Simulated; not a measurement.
# CsHgCl2Br, HSE06: a self-consistent calculation at fixed positions

Program: an electronic-structure code (development build), plane waves with its own PAW datasets. The cell is a crystal's, with a point defect. It was generated, and needn't be a real material.

## Input

Lengths are in Å, energies in eV and positions fractional. Keys for the starting density, mixing and convergence are left out.

```yaml
crystal:
  lattice:
    - [5.634475, 0.070871, 0.055038]
    - [0.070871, 5.698961, 0.045933]
    - [0.055038, 0.045933, 5.666934]
  atoms:
    - { symbol: Cs, position: [0.99495, 0.005413, 0.012948] }
    - { symbol: Hg, position: [0.497103, 0.508685, 0.5075] }
    - { symbol: Cl, position: [0.972025, 0.518765, 0.487941] }
    - { symbol: Br, position: [0.485272, 0.990374, 0.495446] }
    - { symbol: Cl, position: [0.493819, 0.482473, 0.011582] }
kpoints:
  mp_grid: { grid: [2, 2, 2], shift: [0, 0, 0] }
magnetization:
  spin_polarized: false
scf:
  occupations: { method: fermi_dirac }
hamiltonian:
  pseudopotentials: { kind: paw }
  xc: hse06
basis:
  ecutwfc: 420
```

## Result

The hybrid ran on the mesh above. Its free energy and density were then corrected to a 3×3×3 mesh, by adding the change that a PBE run showed between the two meshes.

- Free energy: -24443.2043 eV per cell, -4888.6409 eV per atom (its zero depends on the PAW datasets)
- Valence electrons: 50
- k-points at the start of the run: 8
- Spin: not polarised

Electrons near each atom are the smooth valence density's integral over a sphere (radii in Å: Cs 1.40, Hg 1.40, Cl 1.28, Br 1.40). The spheres may overlap, only waves up to 11 Å⁻¹ are summed, and the values aren't ionic charges.

| Atom | Electrons |
|---|---|
| Cs 1 | 6.67 |
| Hg 2 | 18.26 |
| Cl 3 | 6.17 |
| Br 4 | 6.07 |
| Cl 5 | 6.17 |

Long-wave Fourier components of the smooth valence density, as its integral over the cell times exp(-iG·r), in electrons:

| h k l | d, Å | Re | Im |
|---|---|---|---|
| 0 1 0 | 5.697 | -16.9 | 1.11 |
| 0 0 1 | 5.666 | -16.3 | -0.75 |
| 1 0 0 | 5.632 | -16.4 | 0.19 |
| 1 1 0 | 4.056 | 15.4 | -0.82 |
| 0 1 1 | 4.049 | 15.2 | -2.87 |
| 1 0 1 | 4.033 | 14.4 | -1.21 |
| 0 1 -1 | 3.986 | 15.2 | -1.85 |
| 1 -1 0 | 3.957 | 15.3 | -0.49 |
| 1 0 -1 | 3.957 | 14.1 | 0.73 |
| 1 1 1 | 3.338 | 1.64 | 2.32 |
| 1 1 -1 | 3.260 | 1.28 | 1.37 |
| 1 -1 1 | 3.248 | 1.06 | 0.66 |
| 1 -1 -1 | 3.240 | 1.30 | -0.21 |
| 0 2 0 | 2.849 | 23.4 | -1.22 |

This state isn't known to be the ground state.
